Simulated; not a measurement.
# PIn, PBE: a self-consistent calculation at fixed positions

Program: an electronic-structure code (development build), plane waves with its own PAW datasets. The cell matches entry 9008852 of the Crystallography Open Database, at 0.962 times its volume per atom.

## Input

Lengths are in Å, energies in eV and positions fractional. Keys for the starting density, mixing and convergence are left out.

```yaml
crystal:
  lattice:
    - [0.0, 2.896558, 2.896558]
    - [2.896558, 0.0, 2.896558]
    - [2.896558, 2.896558, 0.0]
  atoms:
    - { symbol: P, position: [0.25, 0.25, 0.25] }
    - { symbol: In, position: [0.0, 0.0, 0.0] }
kpoints:
  mp_grid: { grid: [5, 5, 5], shift: [0.0, 0.0, 0.0] }
magnetization:
  spin_polarized: false
scf:
  occupations: { method: fermi_dirac, width: 0.0912 }
  lower_state_search: "off"
hamiltonian:
  pseudopotentials: { kind: paw }
  xc: pbe
basis:
  ecutwfc: 420
```

## Result

- Free energy: -6353.8964 eV per cell, -3176.9482 eV per atom (its zero depends on the PAW datasets)
- Energy extrapolated to zero smearing: -6353.8963 eV per cell
- Valence electrons: 18
- k-points at the start of the run: 10
- Spin: not polarised

Electrons near each atom are the smooth valence density's integral over a sphere (radii in Å: P 1.39, In 1.40). The spheres may overlap, only waves up to 11 Å⁻¹ are summed, and the values aren't ionic charges.

| Atom | Electrons |
|---|---|
| P 1 | 4.66 |
| In 2 | 11.64 |

Long-wave Fourier components of the smooth valence density, as its integral over the cell times exp(-iG·r), in electrons:

| h k l | d, Å | Re | Im |
|---|---|---|---|
| 0 0 1 | 3.345 | 8.24 | -2.28 |
| 0 1 0 | 3.345 | 8.24 | -2.28 |
| 1 0 0 | 3.345 | 8.24 | -2.28 |
| 1 1 1 | 3.345 | 8.24 | 2.28 |
| 0 1 1 | 2.897 | 5.65 | 0.00 |
| 1 0 1 | 2.897 | 5.65 | 0.00 |
| 1 1 0 | 2.897 | 5.65 | 0.00 |
| 0 1 -1 | 2.048 | 5.28 | 0.00 |
| 1 0 -1 | 2.048 | 5.28 | 0.00 |
| 1 1 2 | 2.048 | 5.28 | 0.00 |
| 1 -1 0 | 2.048 | 5.28 | 0.00 |
| 1 2 1 | 2.048 | 5.28 | 0.00 |
| 2 1 1 | 2.048 | 5.28 | 0.00 |
| 0 1 2 | 1.747 | 3.78 | -0.05 |

This state isn't known to be the ground state.
